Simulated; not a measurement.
# Cu2Bi4Pd8, r2SCAN: a self-consistent calculation at fixed positions

Program: an electronic-structure code (development build), plane waves with its own PAW datasets. The cell is disordered. It was generated, and needn't be a real material.

## Input

Lengths are in Å, energies in eV and positions fractional. Keys for the starting density, mixing and convergence are left out.

```yaml
crystal:
  lattice:
    - [5.825622, -0.799374, -0.016414]
    - [-0.82255, 7.007184, -0.149544]
    - [-0.157387, 0.337941, 6.591526]
  atoms:
    - { symbol: Cu, position: [0.240005, 0.032861, 0.345087] }
    - { symbol: Cu, position: [0.496462, 0.623809, 0.376188] }
    - { symbol: Bi, position: [0.536823, 0.04648, 0.039378] }
    - { symbol: Bi, position: [0.168898, 0.715974, 0.11163] }
    - { symbol: Bi, position: [0.749906, 0.421617, 0.178766] }
    - { symbol: Bi, position: [0.399539, 0.453793, 0.741248] }
    - { symbol: Pd, position: [0.273616, 0.358387, 0.127284] }
    - { symbol: Pd, position: [0.782435, 0.970032, 0.376216] }
    - { symbol: Pd, position: [0.104486, 0.062759, 0.884571] }
    - { symbol: Pd, position: [0.317869, 0.819828, 0.709036] }
    - { symbol: Pd, position: [0.626538, 0.176159, 0.648983] }
    - { symbol: Pd, position: [0.949889, 0.477624, 0.808028] }
    - { symbol: Pd, position: [0.042745, 0.321976, 0.469558] }
    - { symbol: Pd, position: [0.75922, 0.780918, 0.736373] }
kpoints:
  mp_grid: { grid: [3, 3, 3], shift: [0.5, 0.0, 0.5] }
magnetization:
  spin_polarized: false
scf:
  occupations: { method: fermi_dirac }
  lower_state_search: "off"
hamiltonian:
  pseudopotentials: { kind: paw }
  xc: r2scan
basis:
  ecutwfc: 500
```

## Result

- Free energy: -118789.5756 eV per cell, -8484.9697 eV per atom (its zero depends on the PAW datasets)
- Energy extrapolated to zero smearing: -118789.4692 eV per cell
- Valence electrons: 242
- k-points at the start of the run: 14
- Spin: not polarised

Electrons near each atom are the smooth valence density's integral over a sphere (radii in Å: Cu 1.40, Bi 1.40, Pd 1.40). The spheres may overlap, only waves up to 11 Å⁻¹ are summed, and the values aren't ionic charges.

| Atom | Electrons |
|---|---|
| Cu 1 | 18.41 |
| Cu 2 | 18.50 |
| Bi 3 | 13.05 |
| Bi 4 | 13.05 |
| Bi 5 | 13.02 |
| Bi 6 | 13.03 |
| Pd 7 | 17.53 |
| Pd 8 | 17.31 |
| Pd 9 | 17.31 |
| Pd 10 | 17.36 |
| Pd 11 | 17.35 |
| Pd 12 | 17.45 |
| Pd 13 | 17.41 |
| Pd 14 | 17.28 |

Long-wave Fourier components of the smooth valence density, as its integral over the cell times exp(-iG·r), in electrons:

| h k l | d, Å | Re | Im |
|---|---|---|---|
| 0 1 0 | 6.830 | 5.67 | -8.78 |
| 0 0 1 | 6.596 | -9.23 | 7.65 |
| 1 0 0 | 5.691 | -5.12 | -17.1 |
| 1 -1 0 | 5.033 | 0.58 | 12.9 |
| 0 1 1 | 4.805 | -17.3 | -2.79 |
| 0 1 -1 | 4.687 | 2.76 | -1.41 |
| 1 0 -1 | 4.366 | 22.0 | -21.1 |
| 1 0 1 | 4.254 | -3.55 | -9.94 |
| 1 -1 -1 | 4.084 | -12.8 | -10.4 |
| 1 -1 1 | 3.924 | -2.63 | -40.2 |
| 1 1 0 | 3.918 | -4.77 | -14.7 |
| 0 2 0 | 3.415 | 21.0 | 8.37 |
| 1 1 -1 | 3.374 | -2.05 | 19.3 |
| 1 1 1 | 3.363 | -14.3 | 5.90 |

This state isn't known to be the ground state.
